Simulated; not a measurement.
# Na2Yb2Se4Ga4Ca4N4, PBEsol: a self-consistent calculation at fixed positions

Program: an electronic-structure code (development build), plane waves with its own PAW datasets. The cell is a stack of two films. It was generated, and needn't be a real material.

## Input

Lengths are in Å, energies in eV and positions fractional. Keys for the starting density, mixing and convergence are left out.

```yaml
crystal:
  lattice:
    - [3.954403, 0.01256, 0.02843]
    - [1.075709, 7.43703, -0.079951]
    - [0.110868, -0.178516, 15.20141]
  atoms:
    - { symbol: Na, position: [0.510983, 0.99328, 0.029036] }
    - { symbol: Na, position: [0.980613, 0.066119, 0.247183] }
    - { symbol: Yb, position: [0.241077, 0.526663, 0.134853], spin: 1.0 }
    - { symbol: Yb, position: [0.722137, 0.605364, 0.381115], spin: -1.0 }
    - { symbol: Se, position: [0.8395, 0.292748, 0.085371] }
    - { symbol: Se, position: [0.36951, 0.370352, 0.323643] }
    - { symbol: Se, position: [0.615104, 0.788373, 0.222991] }
    - { symbol: Se, position: [0.040258, 0.889906, 0.441072] }
    - { symbol: Ga, position: [0.215063, 0.850499, 0.68206] }
    - { symbol: Ga, position: [0.248418, 0.831801, 0.927127] }
    - { symbol: Ga, position: [0.785857, 0.666818, 0.563036] }
    - { symbol: Ga, position: [0.740571, 0.706743, 0.810126] }
    - { symbol: Ca, position: [0.244866, 0.414366, 0.696495] }
    - { symbol: Ca, position: [0.302121, 0.400765, 0.931492] }
    - { symbol: Ca, position: [0.758315, 0.114886, 0.567032] }
    - { symbol: Ca, position: [0.742501, 0.105134, 0.806487] }
    - { symbol: "N", position: [0.239642, 0.093679, 0.67891] }
    - { symbol: "N", position: [0.244795, 0.10444, 0.920845] }
    - { symbol: "N", position: [0.780744, 0.436916, 0.568284] }
    - { symbol: "N", position: [0.734744, 0.446407, 0.812411] }
kpoints:
  mp_grid: { grid: [5, 3, 2], shift: [0.0, 0.5, 0.5] }
magnetization:
  spin_polarized: true
scf:
  occupations: { method: fermi_dirac, width: 0.1122 }
hamiltonian:
  pseudopotentials: { kind: paw }
  xc: pbesol
basis:
  ecutwfc: 420
```

## Result

- Free energy: -75676.9325 eV per cell, -3783.8466 eV per atom (its zero depends on the PAW datasets)
- Energy extrapolated to zero smearing: -75676.6786 eV per cell
- Valence electrons: 242
- k-points at the start of the run: 15
- Spin: collinear

Electrons near each atom are the smooth valence density's integral over a sphere (radii in Å: Na 1.40, Yb 1.40, Se 1.40, Ga 1.40, Ca 1.40, N 1.02). The spheres may overlap, only waves up to 11 Å⁻¹ are summed, and the values aren't ionic charges. The spin moments are the program's own, from other spheres that don't overlap.

| Atom | Electrons | Spin moment, μB |
|---|---|---|
| Na 1 | 8.59 | 0.00 |
| Na 2 | 8.26 | 0.00 |
| Yb 3 | 22.01 | -0.08 |
| Yb 4 | 22.07 | -0.21 |
| Se 5 | 15.12 | 0.00 |
| Se 6 | 15.05 | -0.01 |
| Se 7 | 15.02 | -0.01 |
| Se 8 | 15.00 | 0.00 |
| Ga 9 | 12.25 | 0.00 |
| Ga 10 | 12.04 | 0.00 |
| Ga 11 | 12.47 | 0.00 |
| Ga 12 | 12.11 | 0.00 |
| Ca 13 | 8.48 | 0.00 |
| Ca 14 | 8.55 | 0.00 |
| Ca 15 | 8.52 | 0.00 |
| Ca 16 | 8.48 | 0.00 |
| N 17 | 4.74 | 0.00 |
| N 18 | 4.65 | 0.00 |
| N 19 | 4.74 | 0.00 |
| N 20 | 4.65 | 0.00 |

Long-wave Fourier components of the smooth valence density, as its integral over the cell times exp(-iG·r), in electrons:

| h k l | d, Å | Re | Im |
|---|---|---|---|
| 0 0 1 | 15.197 | 0.47 | -13.7 |
| 0 0 2 | 7.598 | -10.2 | 1.42 |
| 0 1 0 | 7.432 | -21.0 | 25.3 |
| 0 1 -1 | 6.739 | 0.18 | -45.5 |
| 0 1 1 | 6.615 | 1.74 | 3.46 |
| 0 1 -2 | 5.377 | 23.4 | -6.57 |
| 0 1 2 | 5.252 | -7.76 | -0.08 |
| 0 0 3 | 5.066 | -0.19 | -8.90 |
| 0 1 -3 | 4.232 | 7.93 | -37.3 |
| 0 1 3 | 4.141 | 0.86 | 5.09 |
| 1 0 0 | 3.911 | 1.46 | 8.03 |
| 1 0 1 | 3.804 | -9.48 | -22.6 |
| 0 0 4 | 3.799 | -28.9 | -0.01 |
| 1 0 -1 | 3.772 | -17.9 | -35.5 |

This state isn't known to be the ground state.
